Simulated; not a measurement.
# Si2EuAu2, a composed functional: a self-consistent calculation at fixed positions

Program: an electronic-structure code (development build), plane waves with its own PAW datasets. The cell is strained, with displaced atoms. It was generated, and needn't be a real material.

## Input

Lengths are in Å, energies in eV and positions fractional. Keys for the starting density, mixing and convergence are left out.

```yaml
crystal:
  lattice:
    - [0.01515, 4.266705, 0.00947]
    - [4.273559, 0.01515, -0.011465]
    - [2.157656, 2.12994, -4.957484]
  atoms:
    - { symbol: Si, position: [0.374863, 0.337506, 0.235608] }
    - { symbol: Si, position: [0.64347, 0.612729, 0.775294] }
    - { symbol: Eu, position: [0.01057, 0.994122, 0.00404], spin: 7.0 }
    - { symbol: Au, position: [0.756851, 0.201132, 0.547627] }
    - { symbol: Au, position: [0.223502, 0.772071, 0.488517] }
kpoints:
  mp_grid: { grid: [3, 3, 2], shift: [0, 0, 0] }
magnetization:
  spin_polarized: true
scf:
  occupations: { method: fermi_dirac, width: 0.0323 }
hamiltonian:
  pseudopotentials: { kind: paw }
  xc: { preset: r2scan0, exx: 0.105 }
basis:
  ecutwfc: 500
```

## Result

The hybrid ran on the mesh above. Its free energy and density were then corrected to a 5×5×4 mesh, by adding the change that an r2SCAN run showed between the two meshes.

- Free energy: -36383.5649 eV per cell, -7276.7130 eV per atom (its zero depends on the PAW datasets)
- Valence electrons: 63
- k-points at the start of the run: 10
- Spin: collinear
- Total spin moment of the cell: about 6.9 μB

Electrons near each atom are the smooth valence density's integral over a sphere (radii in Å: Si 1.40, Eu 1.40, Au 1.40). The spheres may overlap, only waves up to 11 Å⁻¹ are summed, and the values aren't ionic charges. The spin moments are the program's own, from other spheres that don't overlap.

| Atom | Electrons | Spin moment, μB |
|---|---|---|
| Si 1 | 3.78 | -0.02 |
| Si 2 | 3.89 | -0.02 |
| Eu 3 | 14.88 | 6.72 |
| Au 4 | 18.21 | -0.02 |
| Au 5 | 18.26 | -0.01 |

Long-wave Fourier components of the smooth valence density, as its integral over the cell times exp(-iG·r), in electrons:

| h k l | d, Å | Re | Im |
|---|---|---|---|
| 0 0 1 | 4.956 | -16.7 | 3.15 |
| 0 1 1 | 3.932 | 7.64 | -0.22 |
| 1 0 0 | 3.925 | 12.2 | -0.46 |
| 0 1 0 | 3.917 | 15.6 | 0.56 |
| 1 0 1 | 3.913 | 0.56 | -0.38 |
| 1 1 1 | 3.030 | -11.7 | -1.17 |
| 1 -1 0 | 3.009 | -10.5 | -0.99 |
| 0 1 2 | 2.621 | 6.01 | 0.36 |
| 1 0 -1 | 2.618 | 11.0 | -0.07 |
| 0 1 -1 | 2.607 | 1.27 | -0.92 |
| 1 0 2 | 2.607 | 18.2 | -2.61 |
| 1 1 2 | 2.586 | 28.3 | -2.24 |
| 1 1 0 | 2.584 | 28.1 | 2.65 |
| 1 -1 -1 | 2.580 | 28.4 | 1.14 |

This state isn't known to be the ground state.
